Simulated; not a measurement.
# S2Ag2Cu2, BLYP: a self-consistent calculation at fixed positions

Program: an electronic-structure code (development build), plane waves with its own PAW datasets. The cell matches entry 8103391 of the Crystallography Open Database, at 1.048 times its volume per atom.

## Input

Lengths are in Å, energies in eV and positions fractional. Keys for the starting density, mixing and convergence are left out.

```yaml
crystal:
  lattice:
    - [2.062011, 3.382511, 0.0]
    - [2.062011, -3.382511, 0.0]
    - [0.0, 0.0, -8.115995]
  atoms:
    - { symbol: S, position: [0.8, 0.2, 0.75] }
    - { symbol: S, position: [0.2, 0.8, 0.25] }
    - { symbol: Ag, position: [0.0, 0.0, 0.0] }
    - { symbol: Ag, position: [0.0, 0.0, 0.5] }
    - { symbol: Cu, position: [0.46, 0.54, 0.75] }
    - { symbol: Cu, position: [0.54, 0.46, 0.25] }
kpoints:
  mp_grid: { grid: [5, 5, 3], shift: [0.0, 0.0, 0.5] }
magnetization:
  spin_polarized: false
scf:
  occupations: { method: fermi_dirac }
  lower_state_search: "off"
hamiltonian:
  pseudopotentials: { kind: paw }
  xc: blyp
basis:
  ecutwfc: 420
```

## Result

- Free energy: -30293.9497 eV per cell, -5048.9916 eV per atom (its zero depends on the PAW datasets)
- Energy extrapolated to zero smearing: -30293.9480 eV per cell
- Valence electrons: 88
- k-points at the start of the run: 18
- Spin: not polarised

Electrons near each atom are the smooth valence density's integral over a sphere (radii in Å: S 1.32, Ag 1.40, Cu 1.40). The spheres may overlap, only waves up to 11 Å⁻¹ are summed, and the values aren't ionic charges.

| Atom | Electrons |
|---|---|
| S 1 | 5.51 |
| S 2 | 5.51 |
| Ag 3 | 18.05 |
| Ag 4 | 18.05 |
| Cu 5 | 18.61 |
| Cu 6 | 18.61 |

Long-wave Fourier components of the smooth valence density, as its integral over the cell times exp(-iG·r), in electrons:

| h k l | d, Å | Re | Im |
|---|---|---|---|
| 0 0 2 | 4.058 | -10.2 | 0.00 |
| 0 1 0 | 3.521 | -0.10 | 0.00 |
| 1 0 0 | 3.521 | -0.10 | 0.00 |
| 1 -1 0 | 3.382 | 49.0 | 0.00 |
| 0 1 1 | 3.230 | -1.87 | 0.00 |
| 0 1 -1 | 3.230 | 1.87 | 0.00 |
| 1 0 1 | 3.230 | 1.87 | 0.00 |
| 1 0 -1 | 3.230 | -1.87 | 0.00 |
| 1 -1 1 | 3.122 | -17.6 | 0.00 |
| 1 -1 -1 | 3.122 | 17.6 | 0.00 |
| 0 1 2 | 2.660 | 48.3 | 0.00 |
| 0 1 -2 | 2.660 | 48.3 | 0.00 |
| 1 0 2 | 2.660 | 48.3 | 0.00 |
| 1 0 -2 | 2.660 | 48.3 | 0.00 |

This state isn't known to be the ground state.
